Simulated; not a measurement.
# Si2Co2Er, revPBE: a self-consistent calculation at fixed positions

Program: an electronic-structure code (development build), plane waves with its own PAW datasets. The cell is a known structure type with other elements put in, at an estimated volume. It was generated, and needn't be a real material.

## Input

Lengths are in Å, energies in eV and positions fractional. Keys for the starting density, mixing and convergence are left out.

```yaml
crystal:
  lattice:
    - [0.0, 3.944769, 0.0]
    - [3.944769, 0.0, 0.0]
    - [1.972384, 1.972384, -4.736748]
  atoms:
    - { symbol: Si, position: [0.375, 0.375, 0.25] }
    - { symbol: Si, position: [0.625, 0.625, 0.75] }
    - { symbol: Co, position: [0.75, 0.25, 0.5] }
    - { symbol: Co, position: [0.25, 0.75, 0.5] }
    - { symbol: Er, position: [0.0, 0.0, 0.0] }
kpoints:
  mp_grid: { grid: [5, 5, 4], shift: [0.0, 0.0, 0.0] }
magnetization:
  spin_polarized: false
scf:
  occupations: { method: fermi_dirac, width: 0.0167 }
  lower_state_search: "off"
hamiltonian:
  pseudopotentials: { kind: paw }
  xc: revpbe
basis:
  ecutwfc: 420
```

## Result

- Free energy: -23632.8920 eV per cell, -4726.5784 eV per atom (its zero depends on the PAW datasets)
- Energy extrapolated to zero smearing: -23632.8751 eV per cell
- Valence electrons: 64
- k-points at the start of the run: 33
- Spin: not polarised

Electrons near each atom are the smooth valence density's integral over a sphere (radii in Å: Si 1.40, Co 1.39, Er 1.40). The spheres may overlap, only waves up to 11 Å⁻¹ are summed, and the values aren't ionic charges.

| Atom | Electrons |
|---|---|
| Si 1 | 3.83 |
| Si 2 | 3.83 |
| Co 3 | 17.05 |
| Co 4 | 17.05 |
| Er 5 | 20.08 |

Long-wave Fourier components of the smooth valence density, as its integral over the cell times exp(-iG·r), in electrons:

| h k l | d, Å | Re | Im |
|---|---|---|---|
| 0 0 1 | 4.737 | -11.7 | 0.00 |
| 0 1 0 | 3.642 | 13.9 | 0.00 |
| 0 1 1 | 3.642 | 13.9 | 0.00 |
| 1 0 0 | 3.642 | 13.9 | 0.00 |
| 1 0 1 | 3.642 | 13.9 | 0.00 |
| 1 -1 0 | 2.789 | -8.74 | 0.00 |
| 1 1 1 | 2.789 | -8.74 | 0.00 |
| 0 1 2 | 2.465 | 13.3 | 0.00 |
| 0 1 -1 | 2.465 | 13.3 | 0.00 |
| 1 0 -1 | 2.465 | 13.3 | 0.00 |
| 1 0 2 | 2.465 | 13.3 | 0.00 |
| 1 1 0 | 2.404 | 34.3 | 0.00 |
| 1 -1 1 | 2.404 | 34.3 | 0.00 |
| 1 -1 -1 | 2.404 | 34.3 | 0.00 |

This state isn't known to be the ground state.
